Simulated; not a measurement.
# Ti2Fe4O8, PBE +U: a self-consistent calculation at fixed positions

Program: an electronic-structure code (development build), plane waves with its own PAW datasets. The cell matches entry 9005222 of the Crystallography Open Database, at 0.980 times its volume per atom.

## Input

Lengths are in Å, energies in eV and positions fractional. Keys for the starting density, mixing and convergence are left out.

```yaml
crystal:
  lattice:
    - [0.0, 4.24311445, 4.24311445]
    - [4.24311445, 0.0, 4.24311445]
    - [4.24311445, 4.24311445, 0.0]
  atoms:
    - { symbol: Ti, position: [0.125, 0.125, 0.125], spin: 1.0 }
    - { symbol: Ti, position: [0.875, 0.875, 0.875], spin: 1.0 }
    - { symbol: Fe, position: [0.5, 0.5, 0.5], spin: 4.0 }
    - { symbol: Fe, position: [0.0, 0.5, 0.5], spin: -4.0 }
    - { symbol: Fe, position: [0.5, 0.5, 0.0], spin: -4.0 }
    - { symbol: Fe, position: [0.5, 0.0, 0.5], spin: -4.0 }
    - { symbol: O, position: [0.2602, 0.2602, 0.2602] }
    - { symbol: O, position: [0.2806, 0.7398, 0.7398] }
    - { symbol: O, position: [0.2602, 0.2602, 0.7194] }
    - { symbol: O, position: [0.7398, 0.2806, 0.7398] }
    - { symbol: O, position: [0.7194, 0.2602, 0.2602] }
    - { symbol: O, position: [0.7398, 0.7398, 0.7398] }
    - { symbol: O, position: [0.2602, 0.7194, 0.2602] }
    - { symbol: O, position: [0.7398, 0.7398, 0.2806] }
kpoints:
  mp_grid: { grid: [4, 4, 4], shift: [0.0, 0.0, 0.0] }
magnetization:
  spin_polarized: true
scf:
  occupations: { method: fermi_dirac, width: 0.0126 }
hamiltonian:
  pseudopotentials: { kind: paw }
  xc: pbe
  hubbard:
    projectors: all-electron-ortho-atomic
    sites:
      - { species: Fe, l: d, u_eff: 6.35 }
      - { species: Ti, l: d, u_eff: 6.19 }
basis:
  ecutwfc: 420
```

## Result

- Free energy: -27447.3854 eV per cell, -1960.5275 eV per atom (its zero depends on the PAW datasets)
- Energy extrapolated to zero smearing: -27447.3854 eV per cell
- Valence electrons: 136
- k-points at the start of the run: 36 (the crystal's symmetry wasn't imposed)
- Spin: collinear
- Total spin moment of the cell: about -8.0 μB

Electrons near each atom are the smooth valence density's integral over a sphere (radii in Å: Ti 1.40, Fe 1.40, O 0.95). The spheres may overlap, only waves up to 11 Å⁻¹ are summed, and the values aren't ionic charges. The spin moments are the program's own, from other spheres that don't overlap.

| Atom | Electrons | Spin moment, μB |
|---|---|---|
| Ti 1 | 11.21 | 0.68 |
| Ti 2 | 11.21 | 0.68 |
| Fe 3 | 15.94 | 3.37 |
| Fe 4 | 15.94 | -3.41 |
| Fe 5 | 15.68 | -3.99 |
| Fe 6 | 15.67 | -3.99 |
| O 7 | 5.79 | -0.18 |
| O 8 | 5.79 | -0.14 |
| O 9 | 5.80 | -0.10 |
| O 10 | 5.79 | -0.09 |
| O 11 | 5.79 | -0.14 |
| O 12 | 5.79 | -0.18 |
| O 13 | 5.79 | -0.09 |
| O 14 | 5.80 | -0.10 |

Long-wave Fourier components of the smooth valence density, as its integral over the cell times exp(-iG·r), in electrons:

| h k l | d, Å | Re | Im |
|---|---|---|---|
| 0 0 1 | 4.899 | -18.4 | 0.00 |
| 0 1 0 | 4.899 | -18.4 | 0.00 |
| 1 0 0 | 4.899 | -18.0 | 0.00 |
| 1 1 1 | 4.899 | 18.0 | 0.00 |
| 0 1 1 | 4.243 | 0.51 | 0.00 |
| 1 2 1 | 3.000 | -14.7 | 0.00 |
| 2 1 1 | 3.000 | -14.7 | 0.00 |
| 0 1 -1 | 3.000 | 15.5 | 0.00 |
| 1 0 -1 | 3.000 | 14.7 | 0.00 |
| 1 1 2 | 3.000 | -15.0 | 0.00 |
| 1 -1 0 | 3.000 | 15.0 | 0.00 |
| 0 1 2 | 2.559 | -28.5 | 0.00 |
| 0 2 1 | 2.559 | -28.5 | 0.00 |
| 1 0 2 | 2.559 | -28.3 | 0.00 |

This state isn't known to be the ground state.
